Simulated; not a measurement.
# As8Sr6, r2SCAN: a self-consistent calculation at fixed positions

Program: an electronic-structure code (development build), plane waves with its own PAW datasets. The cell matches entry 7221205 of the Crystallography Open Database, at 0.980 times its volume per atom.

## Input

Lengths are in Å, energies in eV and positions fractional. Keys for the starting density, mixing and convergence are left out.

```yaml
crystal:
  lattice:
    - [-7.369101, 0.0, 2.964524]
    - [0.0, 0.0, 5.929048]
    - [0.0, 8.88364, 2.964524]
  atoms:
    - { symbol: As, position: [0.8284, 0.8438, 0.9942] }
    - { symbol: As, position: [0.1716, 0.6664, 0.0058] }
    - { symbol: As, position: [0.6716, 0.9222, 0.4942] }
    - { symbol: As, position: [0.3284, 0.088, 0.5058] }
    - { symbol: As, position: [0.3278, 0.3978, 0.841] }
    - { symbol: As, position: [0.6722, 0.5666, 0.159] }
    - { symbol: As, position: [0.1722, 0.9756, 0.341] }
    - { symbol: As, position: [0.8278, 0.4888, 0.659] }
    - { symbol: Sr, position: [0.0, 0.25, 0.0] }
    - { symbol: Sr, position: [0.5, 0.5, 0.5] }
    - { symbol: Sr, position: [0.496, 0.1418, 0.165] }
    - { symbol: Sr, position: [0.504, 0.8028, 0.835] }
    - { symbol: Sr, position: [0.004, 0.8878, 0.665] }
    - { symbol: Sr, position: [0.996, 0.5568, 0.335] }
kpoints:
  mp_grid: { grid: [3, 4, 2], shift: [0.5, 0.5, 0.0] }
magnetization:
  spin_polarized: false
scf:
  occupations: { method: fermi_dirac }
  lower_state_search: "off"
hamiltonian:
  pseudopotentials: { kind: paw }
  xc: r2scan
basis:
  ecutwfc: 500
```

## Result

- Free energy: -60263.4180 eV per cell, -4304.5299 eV per atom (its zero depends on the PAW datasets)
- Energy extrapolated to zero smearing: -60263.4162 eV per cell
- Valence electrons: 180
- k-points at the start of the run: 12
- Spin: not polarised

Electrons near each atom are the smooth valence density's integral over a sphere (radii in Å: As 1.40, Sr 1.40). The spheres may overlap, only waves up to 11 Å⁻¹ are summed, and the values aren't ionic charges.

| Atom | Electrons |
|---|---|
| As 1 | 14.16 |
| As 2 | 14.16 |
| As 3 | 14.16 |
| As 4 | 14.16 |
| As 5 | 14.16 |
| As 6 | 14.16 |
| As 7 | 14.16 |
| As 8 | 14.16 |
| Sr 9 | 8.05 |
| Sr 10 | 8.05 |
| Sr 11 | 8.05 |
| Sr 12 | 8.05 |
| Sr 13 | 8.05 |
| Sr 14 | 8.05 |

Long-wave Fourier components of the smooth valence density, as its integral over the cell times exp(-iG·r), in electrons:

| h k l | d, Å | Re | Im |
|---|---|---|---|
| 1 0 1 | 5.672 | 11.1 | 0.00 |
| 1 0 -1 | 5.672 | 11.1 | 0.00 |
| 0 1 0 | 5.255 | -1.03 | 21.1 |
| 0 1 1 | 5.255 | -21.1 | -1.03 |
| 1 1 0 | 5.255 | -21.1 | -1.03 |
| 1 1 1 | 5.255 | -1.03 | 21.1 |
| 0 0 2 | 4.442 | 29.0 | 0.00 |
| 0 1 2 | 4.030 | 21.2 | 23.1 |
| 0 1 -1 | 4.030 | -23.1 | 21.2 |
| 1 1 2 | 4.030 | -23.1 | 21.2 |
| 1 1 -1 | 4.030 | 21.2 | 23.1 |
| 1 0 2 | 3.804 | 33.7 | 0.00 |
| 1 0 -2 | 3.804 | -33.7 | 0.00 |
| 1 -1 0 | 3.700 | 17.0 | -20.4 |

This state isn't known to be the ground state.
